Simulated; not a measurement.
# Sn8Zn8Ba4, PBE: a self-consistent calculation at fixed positions

Program: an electronic-structure code (development build), plane waves with its own PAW datasets. The cell is a slab in vacuum. It was generated, and needn't be a real material.

## Input

Lengths are in Å, energies in eV and positions fractional. Keys for the starting density, mixing and convergence are left out.

```yaml
crystal:
  lattice:
    - [4.863378, 0.0, 0.0]
    - [0.069797, -11.347438, 0.0]
    - [0.0, 0.0, 20.159316]
  atoms:
    - { symbol: Sn, position: [0.983737, 0.868466, 0.064507] }
    - { symbol: Sn, position: [0.050624, 0.843714, 0.281431] }
    - { symbol: Sn, position: [0.53656, 0.148861, 0.178927] }
    - { symbol: Sn, position: [0.495527, 0.136615, 0.422348] }
    - { symbol: Zn, position: [0.008014, 0.600882, 0.072324] }
    - { symbol: Zn, position: [0.018931, 0.614912, 0.307048] }
    - { symbol: Zn, position: [0.512149, 0.378316, 0.167382] }
    - { symbol: Zn, position: [0.516874, 0.413316, 0.415236] }
    - { symbol: Ba, position: [0.010211, 0.269757, 0.065195] }
    - { symbol: Ba, position: [0.959693, 0.264771, 0.29703] }
    - { symbol: Ba, position: [0.443811, 0.763143, 0.162355] }
    - { symbol: Ba, position: [0.549207, 0.746516, 0.41208] }
    - { symbol: Sn, position: [0.029953, 0.486292, 0.186049] }
    - { symbol: Sn, position: [0.025535, 0.527635, 0.398256] }
    - { symbol: Sn, position: [0.4408, 0.500545, 0.053726] }
    - { symbol: Sn, position: [0.479569, 0.483274, 0.280838] }
    - { symbol: Zn, position: [0.019872, 0.016824, 0.157478] }
    - { symbol: Zn, position: [0.029082, 0.021095, 0.415565] }
    - { symbol: Zn, position: [0.460757, 0.013595, 0.059543] }
    - { symbol: Zn, position: [0.513342, 0.019207, 0.300693] }
kpoints:
  mp_grid: { grid: [4, 2, 1], shift: [0.5, 0.0, 0.0] }
magnetization:
  spin_polarized: false
scf:
  occupations: { method: fermi_dirac }
  lower_state_search: "off"
hamiltonian:
  pseudopotentials: { kind: paw }
  xc: pbe
basis:
  ecutwfc: 420
```

## Result

- Free energy: -98543.9929 eV per cell, -4927.1996 eV per atom (its zero depends on the PAW datasets)
- Energy extrapolated to zero smearing: -98543.8377 eV per cell
- Valence electrons: 248
- k-points at the start of the run: 4
- Spin: not polarised

Electrons near each atom are the smooth valence density's integral over a sphere (radii in Å: Sn 1.40, Zn 1.40, Ba 1.40). The spheres may overlap, only waves up to 11 Å⁻¹ are summed, and the values aren't ionic charges.

| Atom | Electrons |
|---|---|
| Sn 1 | 12.26 |
| Sn 2 | 12.21 |
| Sn 3 | 12.30 |
| Sn 4 | 12.19 |
| Zn 5 | 11.26 |
| Zn 6 | 11.76 |
| Zn 7 | 11.45 |
| Zn 8 | 11.04 |
| Ba 9 | 7.38 |
| Ba 10 | 7.39 |
| Ba 11 | 7.41 |
| Ba 12 | 7.34 |
| Sn 13 | 12.38 |
| Sn 14 | 12.60 |
| Sn 15 | 12.32 |
| Sn 16 | 12.35 |
| Zn 17 | 11.19 |
| Zn 18 | 11.00 |
| Zn 19 | 11.01 |
| Zn 20 | 11.01 |

Long-wave Fourier components of the smooth valence density, as its integral over the cell times exp(-iG·r), in electrons:

| h k l | d, Å | Re | Im |
|---|---|---|---|
| 0 0 1 | 20.159 | 17.1 | -168 |
| 0 1 0 | 11.347 | -11.6 | -4.73 |
| 0 0 2 | 10.080 | -14.3 | -8.38 |
| 0 1 1 | 9.889 | -3.48 | 15.7 |
| 0 1 -1 | 9.889 | 4.06 | -4.15 |
| 0 1 2 | 7.536 | 4.15 | -2.74 |
| 0 1 -2 | 7.536 | 8.35 | 5.23 |
| 0 0 3 | 6.720 | 9.81 | -61.8 |
| 0 1 3 | 5.782 | -8.89 | 17.4 |
| 0 1 -3 | 5.782 | -4.34 | 23.0 |
| 0 2 0 | 5.674 | 59.4 | -6.07 |
| 0 2 1 | 5.462 | 1.87 | -26.2 |
| 0 2 -1 | 5.462 | 6.71 | 49.2 |
| 0 0 4 | 5.040 | -24.9 | -7.66 |

This state isn't known to be the ground state.
